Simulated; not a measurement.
# PrH2, r2SCAN: a self-consistent calculation at fixed positions

Program: an electronic-structure code (development build), plane waves with its own PAW datasets. The cell is a known structure type with other elements put in, then strained and with its atoms displaced. It was generated, and needn't be a real material.

## Input

Lengths are in Å, energies in eV and positions fractional. Keys for the starting density, mixing and convergence are left out.

```yaml
crystal:
  lattice:
    - [0.003411, 2.771718, 2.778187]
    - [2.782734, -0.004741, 2.78634]
    - [2.774184, 2.771321, 0.003809]
  atoms:
    - { symbol: Pr, position: [0.930261, 0.055924, 0.044042] }
    - { symbol: H, position: [0.212465, 0.266357, 0.247914] }
    - { symbol: H, position: [0.811893, 0.758356, 0.745407] }
kpoints:
  mp_grid: { grid: [6, 6, 6], shift: [0.0, 0.0, 0.5] }
magnetization:
  spin_polarized: false
scf:
  occupations: { method: fermi_dirac }
  lower_state_search: standard
hamiltonian:
  pseudopotentials: { kind: paw }
  xc: r2scan
basis:
  ecutwfc: 500
```

## Result

- Free energy: -6981.0028 eV per cell, -2327.0009 eV per atom (its zero depends on the PAW datasets)
- Energy extrapolated to zero smearing: -6980.8316 eV per cell
- Valence electrons: 15
- k-points at the start of the run: 108
- Spin: not polarised

Electrons near each atom are the smooth valence density's integral over a sphere (radii in Å: Pr 1.40, H 0.66). The spheres may overlap, only waves up to 11 Å⁻¹ are summed, and the values aren't ionic charges.

| Atom | Electrons |
|---|---|
| Pr 1 | 10.35 |
| H 2 | 0.68 |
| H 3 | 0.69 |

Long-wave Fourier components of the smooth valence density, as the integral over the cell of the density times exp(-iG·r), in electrons:

| h k l | d, Å | Re | Im |
|---|---|---|---|
| 0 1 0 | 3.215 | 5.66 | -2.07 |
| 1 1 1 | 3.208 | 5.49 | -1.08 |
| 1 0 0 | 3.202 | 5.98 | 2.51 |
| 0 0 1 | 3.202 | 5.80 | -1.64 |
| 1 1 0 | 2.780 | 3.61 | 0.66 |
| 0 1 1 | 2.777 | 2.59 | -2.90 |
| 1 0 1 | 2.774 | 3.54 | 0.89 |
| 1 2 1 | 1.969 | 2.91 | -1.39 |
| 0 1 -1 | 1.965 | 3.30 | -0.27 |
| 1 -1 0 | 1.964 | 2.56 | 1.67 |
| 2 1 1 | 1.962 | 3.03 | 0.40 |
| 1 1 2 | 1.961 | 2.97 | -1.13 |
| 1 0 -1 | 1.960 | 2.67 | 1.44 |
| 1 2 0 | 1.679 | 1.01 | -0.28 |

This state isn't known to be the ground state. Spin polarisation was switched off, and a magnetic state may lie much lower.
